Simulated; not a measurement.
# Pr2H4, r2SCAN: a self-consistent calculation at fixed positions

Program: an electronic-structure code (development build), plane waves with its own PAW datasets. The cell is a known structure type with other elements put in, at an estimated volume. It was generated, and needn't be a real material.

## Input

Lengths are in Å, energies in eV and positions fractional. Keys for the starting density, mixing and convergence are left out.

```yaml
crystal:
  lattice:
    - [0.0, 2.729513, 2.729513]
    - [5.459026, 0.0, 5.459026]
    - [2.729513, 2.729513, 0.0]
  atoms:
    - { symbol: Pr, position: [0.0, 0.0, 0.0], spin: 2.0 }
    - { symbol: Pr, position: [0.0, 0.5, 0.0], spin: 2.0 }
    - { symbol: H, position: [0.25, 0.125, 0.25] }
    - { symbol: H, position: [0.25, 0.625, 0.25] }
    - { symbol: H, position: [0.75, 0.375, 0.75] }
    - { symbol: H, position: [0.75, 0.875, 0.75] }
kpoints:
  mp_grid: { grid: [6, 3, 6], shift: [0.0, 0.5, 0.0] }
magnetization:
  spin_polarized: true
scf:
  occupations: { method: fermi_dirac, width: 0.098 }
hamiltonian:
  pseudopotentials: { kind: paw }
  xc: r2scan
basis:
  ecutwfc: 500
```

## Result

- Free energy: -13965.5867 eV per cell, -2327.5978 eV per atom (its zero depends on the PAW datasets)
- Energy extrapolated to zero smearing: -13965.5392 eV per cell
- Valence electrons: 30
- k-points at the start of the run: 56 (the crystal's symmetry wasn't imposed)
- Spin: collinear
- Total spin moment of the cell: about 5.1 μB

Electrons near each atom are the smooth valence density's integral over a sphere (radii in Å: Pr 1.40, H 0.66). The spheres may overlap, only waves up to 11 Å⁻¹ are summed, and the values aren't ionic charges. The spin moments are the program's own, from other spheres that don't overlap.

| Atom | Electrons | Spin moment, μB |
|---|---|---|
| Pr 1 | 10.42 | 2.08 |
| Pr 2 | 10.42 | 2.08 |
| H 3 | 0.70 | 0.01 |
| H 4 | 0.70 | 0.01 |
| H 5 | 0.70 | 0.01 |
| H 6 | 0.70 | 0.01 |

Long-wave Fourier components of the smooth valence density, as its integral over the cell times exp(-iG·r), in electrons:

| h k l | d, Å | Re | Im |
|---|---|---|---|
| 0 0 1 | 3.152 | 12.0 | 0.00 |
| 0 2 0 | 3.152 | 12.0 | 0.00 |
| 1 0 0 | 3.152 | 12.0 | 0.00 |
| 1 2 1 | 3.152 | 12.0 | 0.00 |
| 0 2 1 | 2.729 | 6.90 | 0.00 |
| 1 0 1 | 2.729 | 6.91 | 0.00 |
| 1 2 0 | 2.729 | 6.91 | 0.00 |
| 0 2 -1 | 1.930 | 6.49 | 0.00 |
| 1 0 -1 | 1.930 | 6.34 | 0.00 |
| 1 2 2 | 1.930 | 6.34 | 0.00 |
| 1 -2 0 | 1.930 | 6.33 | 0.00 |
| 1 4 1 | 1.930 | 6.33 | 0.00 |
| 2 2 1 | 1.930 | 6.42 | 0.00 |
| 1 2 -1 | 1.646 | 2.28 | 0.00 |

This state isn't known to be the ground state. An open f shell has many self-consistent states, and a run often ends in a higher one.
